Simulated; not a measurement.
# PbCdLi2, PBE: a self-consistent calculation at fixed positions

Program: an electronic-structure code (development build), plane waves with its own PAW datasets. The cell is strained, with displaced atoms. It was generated, and needn't be a real material.

## Input

Lengths are in Å, energies in eV and positions fractional. Keys for the starting density, mixing and convergence are left out.

```yaml
crystal:
  lattice:
    - [0.000546, 3.362329, 3.403779]
    - [3.38503, -0.006681, 3.411005]
    - [3.384776, 3.369302, -0.006427]
  atoms:
    - { symbol: Pb, position: [0.516313, 0.435177, 0.492156] }
    - { symbol: Cd, position: [0.024152, 0.026418, 0.989615] }
    - { symbol: Li, position: [0.254196, 0.214871, 0.272509] }
    - { symbol: Li, position: [0.750536, 0.817021, 0.727466] }
kpoints:
  mp_grid: { grid: [5, 5, 5], shift: [0.5, 0.0, 0.5] }
magnetization:
  spin_polarized: false
scf:
  occupations: { method: fermi_dirac }
  lower_state_search: "off"
hamiltonian:
  pseudopotentials: { kind: paw }
  xc: pbe
basis:
  ecutwfc: 420
```

## Result

- Free energy: -20570.9468 eV per cell, -5142.7367 eV per atom (its zero depends on the PAW datasets)
- Energy extrapolated to zero smearing: -20570.9272 eV per cell
- Valence electrons: 40
- k-points at the start of the run: 63
- Spin: not polarised

Electrons near each atom are the smooth valence density's integral over a sphere (radii in Å: Pb 1.40, Cd 1.40, Li 1.40). The spheres may overlap, only waves up to 11 Å⁻¹ are summed, and the values aren't ionic charges.

| Atom | Electrons |
|---|---|
| Pb 1 | 12.13 |
| Cd 2 | 18.74 |
| Li 3 | 2.76 |
| Li 4 | 2.86 |

Long-wave Fourier components of the smooth valence density, as its integral over the cell times exp(-iG·r), in electrons:

| h k l | d, Å | Re | Im |
|---|---|---|---|
| 0 1 0 | 3.918 | 8.08 | -6.46 |
| 0 0 1 | 3.917 | 5.49 | 0.55 |
| 1 1 1 | 3.907 | 5.50 | -7.07 |
| 1 0 0 | 3.906 | 5.95 | -1.39 |
| 1 1 0 | 3.411 | 18.2 | -1.57 |
| 0 1 1 | 3.385 | 18.1 | 2.66 |
| 1 0 1 | 3.369 | 18.9 | -1.65 |
| 1 2 1 | 2.403 | 17.1 | -1.30 |
| 1 0 -1 | 2.402 | 19.8 | -3.32 |
| 0 1 -1 | 2.402 | 19.1 | -0.89 |
| 2 1 1 | 2.392 | 18.9 | -3.43 |
| 1 1 2 | 2.388 | 19.3 | -0.25 |
| 1 -1 0 | 2.388 | 19.1 | -2.30 |
| 1 2 0 | 2.055 | 3.36 | -6.95 |

This state isn't known to be the ground state.
